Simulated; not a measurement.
# CH4, PBEsol: a self-consistent calculation at fixed positions

Program: an electronic-structure code (development build), plane waves with its own PAW datasets. The system is an isolated atom, molecule or cluster in a periodic box.

## Input

Lengths are in Å, energies in eV and positions fractional. Keys for the starting density, mixing and convergence are left out.

```yaml
crystal:
  lattice:
    - [11.071371, 0.0, 0.0]
    - [0.0, 11.120268, 0.0]
    - [0.0, 0.0, 11.095844]
  atoms:
    - { symbol: C, position: [0.50638923, 0.512291449, 0.475033936] }
    - { symbol: H, position: [0.427538241, 0.542283985, 0.426595233] }
    - { symbol: H, position: [0.529705973, 0.425658296, 0.442512318] }
    - { symbol: H, position: [0.485462746, 0.50214293, 0.573404767] }
    - { symbol: H, position: [0.572461759, 0.574341704, 0.471867929] }
kpoints:
  mp_grid: { grid: [1, 1, 1], shift: [0.0, 0.0, 0.0] }
magnetization:
  spin_polarized: false
scf:
  occupations: { method: fixed }
  lower_state_search: "off"
hamiltonian:
  pseudopotentials: { kind: paw }
  xc: pbesol
basis:
  ecutwfc: 420
```

## Result

- Free energy: -310.1751 eV per cell, -62.0350 eV per atom (its zero depends on the PAW datasets)
- Valence electrons: 8
- k-points at the start of the run: 1
- Spin: not polarised

Electrons near each atom are the smooth valence density's integral over a sphere (radii in Å: C 1.06, H 0.66). The spheres may overlap, only waves up to 11 Å⁻¹ are summed, and the values aren't ionic charges.

| Atom | Electrons |
|---|---|
| C 1 | 4.71 |
| H 2 | 0.88 |
| H 3 | 0.90 |
| H 4 | 0.83 |
| H 5 | 0.98 |

Long-wave Fourier components of the smooth valence density, as its integral over the cell times exp(-iG·r), in electrons:

| h k l | d, Å | Re | Im |
|---|---|---|---|
| 0 1 0 | 11.120 | -7.48 | 0.56 |
| 0 0 1 | 11.096 | -7.40 | -1.11 |
| 1 0 0 | 11.071 | -7.50 | 0.24 |
| 0 1 1 | 7.855 | 7.00 | 0.48 |
| 0 1 -1 | 7.855 | 6.84 | -1.54 |
| 1 1 0 | 7.846 | 7.02 | -0.69 |
| 1 -1 0 | 7.846 | 7.03 | 0.29 |
| 1 0 1 | 7.837 | 6.96 | 0.75 |
| 1 0 -1 | 7.837 | 6.92 | -1.28 |
| 1 1 1 | 6.406 | -6.56 | -0.28 |
| 1 1 -1 | 6.406 | -6.41 | 1.63 |
| 1 -1 1 | 6.406 | -6.48 | -1.14 |
| 1 -1 -1 | 6.406 | -6.57 | 0.64 |
| 0 2 0 | 5.560 | 6.12 | -0.99 |

This state isn't known to be the ground state.
